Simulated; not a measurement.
# I6WSr2Zr, PBE: a self-consistent calculation at fixed positions

Program: an electronic-structure code (development build), plane waves with its own PAW datasets. The cell is a known structure type with other elements put in, then strained and with its atoms displaced. It was generated, and needn't be a real material.

## Input

Lengths are in Å, energies in eV and positions fractional. Keys for the starting density, mixing and convergence are left out.

```yaml
crystal:
  lattice:
    - [-0.007209, 5.458548, 5.442035]
    - [5.432251, -0.00573, 5.440556]
    - [5.448657, 5.473475, -0.022136]
  atoms:
    - { symbol: I, position: [0.737101, 0.24708, 0.263028] }
    - { symbol: I, position: [0.253224, 0.7573, 0.24197] }
    - { symbol: I, position: [0.27985, 0.737217, 0.726428] }
    - { symbol: I, position: [0.746883, 0.23881, 0.764776] }
    - { symbol: I, position: [0.260239, 0.236922, 0.746807] }
    - { symbol: I, position: [0.744579, 0.754327, 0.24397] }
    - { symbol: W, position: [0.002158, 0.987269, 0.001541] }
    - { symbol: Sr, position: [0.251524, 0.256391, 0.249294] }
    - { symbol: Sr, position: [0.750518, 0.763896, 0.746136] }
    - { symbol: Zr, position: [0.48805, 0.516458, 0.493263] }
kpoints:
  mp_grid: { grid: [3, 3, 3], shift: [0.0, 0.0, 0.0] }
magnetization:
  spin_polarized: false
scf:
  occupations: { method: fermi_dirac }
  lower_state_search: "off"
hamiltonian:
  pseudopotentials: { kind: paw }
  xc: pbe
basis:
  ecutwfc: 420
```

## Result

- Free energy: -66735.1666 eV per cell, -6673.5167 eV per atom (its zero depends on the PAW datasets)
- Energy extrapolated to zero smearing: -66734.9933 eV per cell
- Valence electrons: 148
- k-points at the start of the run: 14
- Spin: not polarised

Electrons near each atom are the smooth valence density's integral over a sphere (radii in Å: I 1.40, W 1.40, Sr 1.40, Zr 1.40). The spheres may overlap, only waves up to 11 Å⁻¹ are summed, and the values aren't ionic charges.

| Atom | Electrons |
|---|---|
| I 1 | 15.20 |
| I 2 | 15.24 |
| I 3 | 15.29 |
| I 4 | 15.20 |
| I 5 | 15.20 |
| I 6 | 15.24 |
| W 7 | 12.49 |
| Sr 8 | 7.90 |
| Sr 9 | 7.90 |
| Zr 10 | 10.52 |

Long-wave Fourier components of the smooth valence density, as its integral over the cell times exp(-iG·r), in electrons:

| h k l | d, Å | Re | Im |
|---|---|---|---|
| 0 0 1 | 6.320 | 0.83 | -0.69 |
| 1 0 0 | 6.297 | -4.11 | -0.67 |
| 0 1 0 | 6.294 | 4.84 | 1.98 |
| 1 1 1 | 6.285 | 1.17 | 0.54 |
| 1 0 1 | 5.469 | 34.6 | 1.16 |
| 1 1 0 | 5.452 | 34.4 | 1.41 |
| 0 1 1 | 5.444 | 34.9 | -0.01 |
| 0 1 -1 | 3.869 | 4.30 | -1.59 |
| 1 1 2 | 3.861 | 4.48 | 1.34 |
| 1 0 -1 | 3.861 | 5.03 | 3.61 |
| 1 -1 0 | 3.855 | 4.37 | 2.93 |
| 2 1 1 | 3.854 | 4.04 | -0.60 |
| 1 2 1 | 3.844 | 4.15 | -4.33 |
| 1 0 2 | 3.302 | -1.47 | -1.22 |

This state isn't known to be the ground state.
